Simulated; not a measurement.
# Ir2B2Ba, revPBE with spin-orbit coupling: a self-consistent calculation at fixed positions

Program: an electronic-structure code (development build), plane waves with its own PAW datasets. The cell is strained, with displaced atoms. It was generated, and needn't be a real material.

## Input

Lengths are in Å, energies in eV and positions fractional. Keys for the starting density, mixing and convergence are left out.

```yaml
crystal:
  lattice:
    - [0.010312, 3.985684, -0.007748]
    - [3.972515, 0.010312, 0.007112]
    - [1.981105, 2.009229, -5.75237]
  atoms:
    - { symbol: Ir, position: [0.70871, 0.301114, 0.505052] }
    - { symbol: Ir, position: [0.210867, 0.723081, 0.485609] }
    - { symbol: B, position: [0.415372, 0.452647, 0.21892] }
    - { symbol: B, position: [0.673082, 0.674989, 0.76867] }
    - { symbol: Ba, position: [0.995384, 0.968461, 0.001944] }
kpoints:
  mp_grid: { grid: [5, 5, 3], shift: [0.0, 0.5, 0.5] }
magnetization:
  noncollinear: true
  spin_orbit: true
scf:
  occupations: { method: fermi_dirac, width: 0.0153 }
hamiltonian:
  pseudopotentials: { kind: paw_fr }
  xc: revpbe
basis:
  ecutwfc: 420
```

## Result

- Free energy: -30225.6730 eV per cell, -6045.1346 eV per atom (its zero depends on the PAW datasets)
- Energy extrapolated to zero smearing: -30225.6714 eV per cell
- Valence electrons: 50
- k-points at the start of the run: 38
- Spin: spinor wavefunctions, with every site's spin moment under 0.01 μB

Electrons near each atom are the smooth valence density's integral over a sphere (radii in Å: Ir 1.40, B 1.15, Ba 1.40). The spheres may overlap, only waves up to 11 Å⁻¹ are summed, and the values aren't ionic charges.

| Atom | Electrons |
|---|---|
| Ir 1 | 15.82 |
| Ir 2 | 15.90 |
| B 3 | 2.44 |
| B 4 | 2.40 |
| Ba 5 | 7.48 |

Long-wave Fourier components of the smooth valence density, as its integral over the cell times exp(-iG·r), in electrons:

| h k l | d, Å | Re | Im |
|---|---|---|---|
| 0 0 1 | 5.752 | -21.1 | -0.91 |
| 1 0 1 | 3.771 | 0.79 | 0.42 |
| 1 0 0 | 3.761 | 2.36 | 0.77 |
| 0 1 0 | 3.759 | -3.48 | 2.49 |
| 0 1 1 | 3.751 | 9.51 | 1.54 |
| 0 0 2 | 2.876 | 19.5 | 0.85 |
| 1 1 1 | 2.821 | -12.5 | -4.50 |
| 1 -1 0 | 2.806 | -11.6 | -5.99 |
| 1 0 2 | 2.769 | 5.77 | 0.50 |
| 0 1 -1 | 2.764 | 7.18 | -0.21 |
| 1 0 -1 | 2.758 | 5.28 | -0.04 |
| 0 1 2 | 2.754 | -2.65 | 0.22 |
| 1 1 2 | 2.533 | 17.5 | 3.78 |
| 1 1 0 | 2.533 | 18.0 | 3.26 |

This state isn't known to be the ground state.
